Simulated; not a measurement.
# Cs3BrO8C, r2SCAN: a self-consistent calculation at fixed positions

Program: an electronic-structure code (development build), plane waves with its own PAW datasets. The cell is a crystal's, with a point defect. It was generated, and needn't be a real material.

## Input

Lengths are in Å, energies in eV and positions fractional. Keys for the starting density, mixing and convergence are left out.

```yaml
crystal:
  lattice:
    - [4.985112, 5.268887, -0.033349]
    - [4.866485, -5.158248, 0.005276]
    - [3.551669, 0.059313, -5.319516]
  atoms:
    - { symbol: Cs, position: [0.905676, 0.464958, 0.843709] }
    - { symbol: Cs, position: [0.466703, 0.903813, 0.84719] }
    - { symbol: Cs, position: [0.146395, 0.139871, 0.405791] }
    - { symbol: Br, position: [0.556274, 0.556414, 0.481835] }
    - { symbol: O, position: [0.448193, 0.452138, 0.791102] }
    - { symbol: O, position: [0.326219, 0.574004, 0.392114] }
    - { symbol: O, position: [0.573172, 0.327956, 0.387248] }
    - { symbol: O, position: [0.790807, 0.792938, 0.416499] }
    - { symbol: O, position: [0.041301, 0.039464, 0.01513] }
    - { symbol: O, position: [0.794606, 0.790865, 0.050852] }
    - { symbol: O, position: [0.382949, 0.7668, 0.419413] }
    - { symbol: O, position: [0.77221, 0.390099, 0.421807] }
    - { symbol: C, position: [0.881254, 0.883021, 0.145809] }
kpoints:
  mp_grid: { grid: [3, 3, 4], shift: [0.5, 0.5, 0.5] }
magnetization:
  spin_polarized: false
scf:
  occupations: { method: fermi_dirac }
  lower_state_search: "off"
hamiltonian:
  pseudopotentials: { kind: paw }
  xc: r2scan
basis:
  ecutwfc: 500
```

## Result

- Free energy: -24640.4888 eV per cell, -1895.4222 eV per atom (its zero depends on the PAW datasets)
- Energy extrapolated to zero smearing: -24640.4888 eV per cell
- Valence electrons: 86
- k-points at the start of the run: 18
- Spin: not polarised

Electrons near each atom are the smooth valence density's integral over a sphere (radii in Å: Cs 1.40, Br 1.40, O 0.95, C 1.06). The spheres may overlap, only waves up to 11 Å⁻¹ are summed, and the values aren't ionic charges.

| Atom | Electrons |
|---|---|
| Cs 1 | 6.69 |
| Cs 2 | 6.68 |
| Cs 3 | 6.67 |
| Br 4 | 7.43 |
| O 5 | 5.74 |
| O 6 | 5.66 |
| O 7 | 5.57 |
| O 8 | 5.77 |
| O 9 | 5.91 |
| O 10 | 5.89 |
| O 11 | 5.63 |
| O 12 | 5.53 |
| C 13 | 5.32 |

Long-wave Fourier components of the smooth valence density, as its integral over the cell times exp(-iG·r), in electrons:

| h k l | d, Å | Re | Im |
|---|---|---|---|
| 1 0 0 | 6.480 | -7.44 | 8.18 |
| 0 1 0 | 6.388 | -7.67 | 8.83 |
| 1 0 1 | 5.477 | 17.8 | -0.66 |
| 0 1 1 | 5.379 | 18.2 | -1.17 |
| 0 0 1 | 5.309 | -11.7 | -8.30 |
| 1 -1 0 | 5.213 | 17.0 | -0.08 |
| 1 1 1 | 4.771 | -8.64 | -1.14 |
| 1 1 0 | 4.088 | 9.16 | -8.33 |
| 1 -1 1 | 3.733 | 2.82 | -7.68 |
| 1 -1 -1 | 3.706 | 3.55 | 7.55 |
| 2 0 1 | 3.562 | 7.03 | 15.9 |
| 0 2 1 | 3.478 | 6.20 | 15.6 |
| 1 0 -1 | 3.425 | 9.48 | 5.18 |
| 0 1 -1 | 3.422 | 9.62 | 5.13 |

This state isn't known to be the ground state.
